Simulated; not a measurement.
# YP2O8, PBE: a self-consistent calculation at fixed positions

Program: an electronic-structure code (development build), plane waves with its own PAW datasets. The cell is a crystal's, with a point defect. It was generated, and needn't be a real material.

## Input

Lengths are in Å, energies in eV and positions fractional. Keys for the starting density, mixing and convergence are left out.

```yaml
crystal:
  lattice:
    - [-3.471037, 3.729838, 3.115745]
    - [3.336413, -3.608096, 2.83081]
    - [3.421957, 3.559015, -2.980436]
  atoms:
    - { symbol: "Y", position: [0.001055, 0.980441, 0.995682] }
    - { symbol: P, position: [0.464002, 0.469505, 0.984441] }
    - { symbol: P, position: [0.217951, 0.741211, 0.462424] }
    - { symbol: O, position: [0.465579, 0.263582, 0.198226] }
    - { symbol: O, position: [0.053827, 0.348024, 0.29866] }
    - { symbol: O, position: [0.112134, 0.298989, 0.798045] }
    - { symbol: O, position: [0.089091, 0.763007, 0.722906] }
    - { symbol: O, position: [0.278573, 0.936723, 0.307797] }
    - { symbol: O, position: [0.690181, 0.498653, 0.789446] }
    - { symbol: O, position: [0.6336, 0.975194, 0.704994] }
    - { symbol: O, position: [0.703161, 0.888256, 0.196558] }
kpoints:
  mp_grid: { grid: [4, 4, 4], shift: [0.0, 0.5, 0.0] }
magnetization:
  spin_polarized: false
scf:
  occupations: { method: fermi_dirac }
  lower_state_search: "off"
hamiltonian:
  pseudopotentials: { kind: paw }
  xc: pbe
basis:
  ecutwfc: 420
```

## Result

- Free energy: -9890.7506 eV per cell, -899.1591 eV per atom (its zero depends on the PAW datasets)
- Energy extrapolated to zero smearing: -9890.5400 eV per cell
- Valence electrons: 69
- k-points at the start of the run: 32
- Spin: not polarised

Electrons near each atom are the smooth valence density's integral over a sphere (radii in Å: Y 1.40, P 1.39, O 0.95). The spheres may overlap, only waves up to 11 Å⁻¹ are summed, and the values aren't ionic charges.

| Atom | Electrons |
|---|---|
| Y 1 | 9.48 |
| P 2 | 5.51 |
| P 3 | 6.16 |
| O 4 | 5.44 |
| O 5 | 5.62 |
| O 6 | 5.58 |
| O 7 | 5.57 |
| O 8 | 5.72 |
| O 9 | 5.47 |
| O 10 | 5.34 |
| O 11 | 5.48 |

Long-wave Fourier components of the smooth valence density, as its integral over the cell times exp(-iG·r), in electrons:

| h k l | d, Å | Re | Im |
|---|---|---|---|
| 1 -1 0 | 4.984 | 5.82 | -1.19 |
| 0 0 1 | 4.921 | 8.44 | 0.27 |
| 1 0 0 | 4.692 | 5.84 | -4.00 |
| 1 0 -1 | 4.561 | 7.75 | -0.09 |
| 0 1 -1 | 4.518 | 6.32 | 1.42 |
| 0 1 0 | 4.365 | 8.54 | -0.09 |
| 1 -1 1 | 3.642 | 16.0 | -0.36 |
| 1 -1 -1 | 3.376 | 13.1 | -0.74 |
| 1 1 -1 | 2.970 | 4.26 | -1.57 |
| 2 -1 0 | 2.901 | -3.73 | 10.2 |
| 1 0 1 | 2.825 | -2.88 | 7.81 |
| 2 -1 -1 | 2.799 | -6.45 | -11.0 |
| 0 1 -2 | 2.795 | -2.03 | 8.56 |
| 1 -2 1 | 2.769 | -3.44 | -11.6 |

This state isn't known to be the ground state.
